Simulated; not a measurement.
# LuH2, HSE06: a self-consistent calculation at fixed positions

Program: an electronic-structure code (development build), plane waves with its own PAW datasets. The cell is strained, with displaced atoms. It was generated, and needn't be a real material.

## Input

Lengths are in Å, energies in eV and positions fractional. Keys for the starting density, mixing and convergence are left out.

```yaml
crystal:
  lattice:
    - [-0.064484, 2.392706, 2.348833]
    - [2.643405, -0.241523, 2.525872]
    - [2.415208, 2.341548, -0.013325]
  atoms:
    - { symbol: Lu, position: [0.958433, 0.011086, 0.025561] }
    - { symbol: H, position: [0.227915, 0.287137, 0.235195] }
    - { symbol: H, position: [0.755536, 0.724804, 0.793397] }
kpoints:
  mp_grid: { grid: [4, 4, 4], shift: [0, 0, 0] }
magnetization:
  spin_polarized: false
scf:
  occupations: { method: fermi_dirac }
hamiltonian:
  pseudopotentials: { kind: paw }
  xc: hse06
basis:
  ecutwfc: 420
```

## Result

The hybrid ran on the mesh above. Its free energy and density were then corrected to a 6×6×6 mesh, by adding the change that a PBE run showed between the two meshes.

- Free energy: -14765.8878 eV per cell, -4921.9626 eV per atom (its zero depends on the PAW datasets)
- Valence electrons: 27
- k-points at the start of the run: 36
- Spin: not polarised

Electrons near each atom are the smooth valence density's integral over a sphere (radii in Å: Lu 1.40, H 0.66). The spheres may overlap, only waves up to 11 Å⁻¹ are summed, and the values aren't ionic charges.

| Atom | Electrons |
|---|---|
| Lu 1 | 22.98 |
| H 2 | 0.72 |
| H 3 | 0.72 |

Long-wave Fourier components of the smooth valence density, as its integral over the cell times exp(-iG·r), in electrons:

| h k l | d, Å | Re | Im |
|---|---|---|---|
| 0 1 0 | 3.130 | 17.3 | -1.21 |
| 1 0 0 | 2.845 | 16.2 | 4.29 |
| 0 0 1 | 2.780 | 16.4 | -2.64 |
| 1 1 1 | 2.754 | 16.1 | 0.51 |
| 0 1 1 | 2.545 | 13.8 | -3.37 |
| 1 0 1 | 2.471 | 13.8 | 1.57 |
| 1 1 0 | 2.435 | 13.5 | 2.84 |
| 1 -1 0 | 1.881 | 12.1 | 3.91 |
| 1 2 1 | 1.814 | 12.1 | -0.53 |
| 0 1 -1 | 1.800 | 12.0 | 1.06 |
| 1 0 -1 | 1.710 | 10.3 | 4.39 |
| 1 1 2 | 1.681 | 10.8 | -1.44 |
| 2 1 1 | 1.675 | 10.5 | 2.91 |
| 0 2 1 | 1.615 | 9.33 | -2.87 |

This state isn't known to be the ground state.
